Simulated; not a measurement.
# Te, HSE06: a self-consistent calculation at fixed positions

Program: an electronic-structure code (development build), plane waves with its own PAW datasets. The system is an isolated atom, molecule or cluster in a periodic box.

## Input

Lengths are in Å, energies in eV and positions fractional. Keys for the starting density, mixing and convergence are left out.

```yaml
crystal:
  lattice:
    - [8.257889, 0.0, 0.0]
    - [0.0, 8.4503, 0.0]
    - [0.0, 0.0, 8.287084]
  atoms:
    - { symbol: Te, position: [0.5, 0.5, 0.5], spin: 2.0 }
kpoints:
  mp_grid: { grid: [1, 1, 1], shift: [0, 0, 0] }
magnetization:
  spin_polarized: true
scf:
  occupations: { method: fermi_dirac, width: 0.046 }
hamiltonian:
  pseudopotentials: { kind: paw }
  xc: hse06
basis:
  ecutwfc: 420
```

## Result

- Free energy: -6982.1249 eV per cell, -6982.1249 eV per atom (its zero depends on the PAW datasets)
- Energy extrapolated to zero smearing: -6982.1249 eV per cell
- Valence electrons: 16
- k-points at the start of the run: 1
- Spin: collinear
- Total spin moment of the cell: about 2.0 μB

Electrons near each atom are the smooth valence density's integral over a sphere (radii in Å: Te 1.40). The spheres may overlap, only waves up to 11 Å⁻¹ are summed, and the values aren't ionic charges. The spin moments are the program's own, from other spheres that don't overlap.

| Atom | Electrons | Spin moment, μB |
|---|---|---|
| Te 1 | 13.83 | 2.00 |

Long-wave Fourier components of the smooth valence density, as its integral over the cell times exp(-iG·r), in electrons:

| h k l | d, Å | Re | Im |
|---|---|---|---|
| 0 1 0 | 8.450 | -14.7 | 0.00 |
| 0 0 1 | 8.287 | -14.7 | 0.00 |
| 1 0 0 | 8.258 | -14.7 | 0.00 |
| 0 1 1 | 5.917 | 13.5 | 0.00 |
| 0 1 -1 | 5.917 | 13.7 | 0.00 |
| 1 1 0 | 5.906 | 13.5 | 0.00 |
| 1 -1 0 | 5.906 | 13.7 | 0.00 |
| 1 0 1 | 5.849 | 13.4 | 0.00 |
| 1 0 -1 | 5.849 | 13.6 | 0.00 |
| 1 1 1 | 4.810 | -12.3 | 0.00 |
| 1 1 -1 | 4.810 | -12.7 | 0.00 |
| 1 -1 1 | 4.810 | -12.7 | 0.00 |
| 1 -1 -1 | 4.810 | -12.7 | 0.00 |
| 0 2 0 | 4.225 | 11.8 | 0.00 |

This state isn't known to be the ground state.
